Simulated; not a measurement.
# Rh, PBE: a self-consistent calculation at fixed positions

Program: an electronic-structure code (development build), plane waves with its own PAW datasets. The system is an isolated atom, molecule or cluster in a periodic box.

## Input

Lengths are in Å, energies in eV and positions fractional. Keys for the starting density, mixing and convergence are left out.

```yaml
crystal:
  lattice:
    - [8.506833, 0.0, 0.0]
    - [0.0, 8.153165, 0.0]
    - [0.0, 0.0, 9.033426]
  atoms:
    - { symbol: Rh, position: [0.258375, 0.824677, 0.802741] }
kpoints:
  mp_grid: { grid: [1, 1, 1], shift: [0.0, 0.0, 0.0] }
magnetization:
  spin_polarized: false
scf:
  occupations: { method: fermi_dirac }
  lower_state_search: "off"
hamiltonian:
  pseudopotentials: { kind: paw }
  xc: pbe
basis:
  ecutwfc: 420
```

## Result

- Free energy: -6396.9028 eV per cell, -6396.9028 eV per atom (its zero depends on the PAW datasets)
- Energy extrapolated to zero smearing: -6396.6904 eV per cell
- Valence electrons: 17
- k-points at the start of the run: 1
- Spin: not polarised

Electrons near each atom are the smooth valence density's integral over a sphere (radii in Å: Rh 1.40). The spheres may overlap, only waves up to 11 Å⁻¹ are summed, and the values aren't ionic charges.

| Atom | Electrons |
|---|---|
| Rh 1 | 15.77 |

Long-wave Fourier components of the smooth valence density, as its integral over the cell times exp(-iG·r), in electrons:

| h k l | d, Å | Re | Im |
|---|---|---|---|
| 0 0 1 | 9.033 | 5.22 | 15.2 |
| 1 0 0 | 8.507 | -0.84 | -15.9 |
| 0 1 0 | 8.153 | 7.16 | 14.1 |
| 1 0 1 | 6.193 | 14.0 | -5.66 |
| 1 0 -1 | 6.193 | -14.5 | -4.15 |
| 0 1 1 | 6.053 | -10.5 | 10.8 |
| 0 1 -1 | 6.053 | 14.9 | -2.06 |
| 1 1 0 | 5.886 | 12.9 | -7.43 |
| 1 -1 0 | 5.886 | -13.6 | -6.04 |
| 1 1 1 | 4.932 | 10.7 | 9.32 |
| 1 1 -1 | 4.932 | -2.68 | -13.9 |
| 1 -1 1 | 4.932 | 1.21 | -14.1 |
| 1 -1 -1 | 4.932 | -9.64 | 10.4 |
| 0 0 2 | 4.517 | -10.8 | 8.44 |

This state isn't known to be the ground state.
